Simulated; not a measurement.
# Ca2H2I2LuIn2F4Br, r2SCAN: a self-consistent calculation at fixed positions

Program: an electronic-structure code (development build), plane waves with its own PAW datasets. The cell is a stack of two films. It was generated, and needn't be a real material.

## Input

Lengths are in Å, energies in eV and positions fractional. Keys for the starting density, mixing and convergence are left out.

```yaml
crystal:
  lattice:
    - [9.614848, 0.01485, -0.02241]
    - [0.006238, 4.052485, 0.009404]
    - [-0.020644, 0.020623, 8.830143]
  atoms:
    - { symbol: Ca, position: [0.441849, 0.102719, 0.351702] }
    - { symbol: Ca, position: [0.075477, 0.671845, 0.106887] }
    - { symbol: H, position: [0.238048, 0.126446, 0.126424] }
    - { symbol: H, position: [0.266338, 0.653048, 0.32626] }
    - { symbol: I, position: [0.95917, 0.115833, 0.313854] }
    - { symbol: I, position: [0.57368, 0.710652, 0.110245] }
    - { symbol: Lu, position: [0.405474, 0.702002, 0.751825] }
    - { symbol: In, position: [0.107903, 0.252548, 0.674382] }
    - { symbol: In, position: [0.70728, 0.217592, 0.850335] }
    - { symbol: F, position: [0.279386, 0.172449, 0.822889] }
    - { symbol: F, position: [0.227475, 0.700157, 0.629987] }
    - { symbol: F, position: [0.534914, 0.239922, 0.680643] }
    - { symbol: F, position: [0.599591, 0.73639, 0.922244] }
    - { symbol: Br, position: [0.835304, 0.772544, 0.569967] }
kpoints:
  mp_grid: { grid: [2, 5, 2], shift: [0.0, 0.5, 0.5] }
magnetization:
  spin_polarized: false
scf:
  occupations: { method: fermi_dirac }
  lower_state_search: "off"
hamiltonian:
  pseudopotentials: { kind: paw }
  xc: r2scan
basis:
  ecutwfc: 500
```

## Result

- Free energy: -50732.8367 eV per cell, -3623.7740 eV per atom (its zero depends on the PAW datasets)
- Energy extrapolated to zero smearing: -50732.7705 eV per cell
- Valence electrons: 142
- k-points at the start of the run: 10
- Spin: not polarised

Electrons near each atom are the smooth valence density's integral over a sphere (radii in Å: Ca 1.40, H 0.66, I 1.40, Lu 1.40, In 1.40, F 0.96, Br 1.40). The spheres may overlap, only waves up to 11 Å⁻¹ are summed, and the values aren't ionic charges.

| Atom | Electrons |
|---|---|
| Ca 1 | 8.29 |
| Ca 2 | 8.37 |
| H 3 | 0.59 |
| H 4 | 0.58 |
| I 5 | 15.18 |
| I 6 | 15.99 |
| Lu 7 | 22.80 |
| In 8 | 11.40 |
| In 9 | 11.38 |
| F 10 | 6.74 |
| F 11 | 6.79 |
| F 12 | 6.72 |
| F 13 | 7.04 |
| Br 14 | 6.06 |

Long-wave Fourier components of the smooth valence density, as its integral over the cell times exp(-iG·r), in electrons:

| h k l | d, Å | Re | Im |
|---|---|---|---|
| 1 0 0 | 9.615 | -21.7 | -9.81 |
| 0 0 1 | 8.830 | 5.39 | 27.5 |
| 1 0 -1 | 6.519 | -34.0 | 35.2 |
| 1 0 1 | 6.488 | -0.70 | -12.4 |
| 2 0 0 | 4.807 | 22.2 | -4.43 |
| 0 0 2 | 4.415 | -38.8 | -6.84 |
| 2 0 -1 | 4.231 | 2.70 | 0.81 |
| 2 0 1 | 4.214 | -5.78 | -43.6 |
| 0 1 0 | 4.052 | 6.03 | 10.6 |
| 1 0 -2 | 4.019 | 19.4 | 22.5 |
| 1 0 2 | 4.005 | -2.33 | 14.5 |
| 1 1 0 | 3.738 | 13.7 | -19.8 |
| 1 -1 0 | 3.730 | 1.37 | 29.0 |
| 0 1 1 | 3.690 | -8.74 | 3.16 |

This state isn't known to be the ground state.
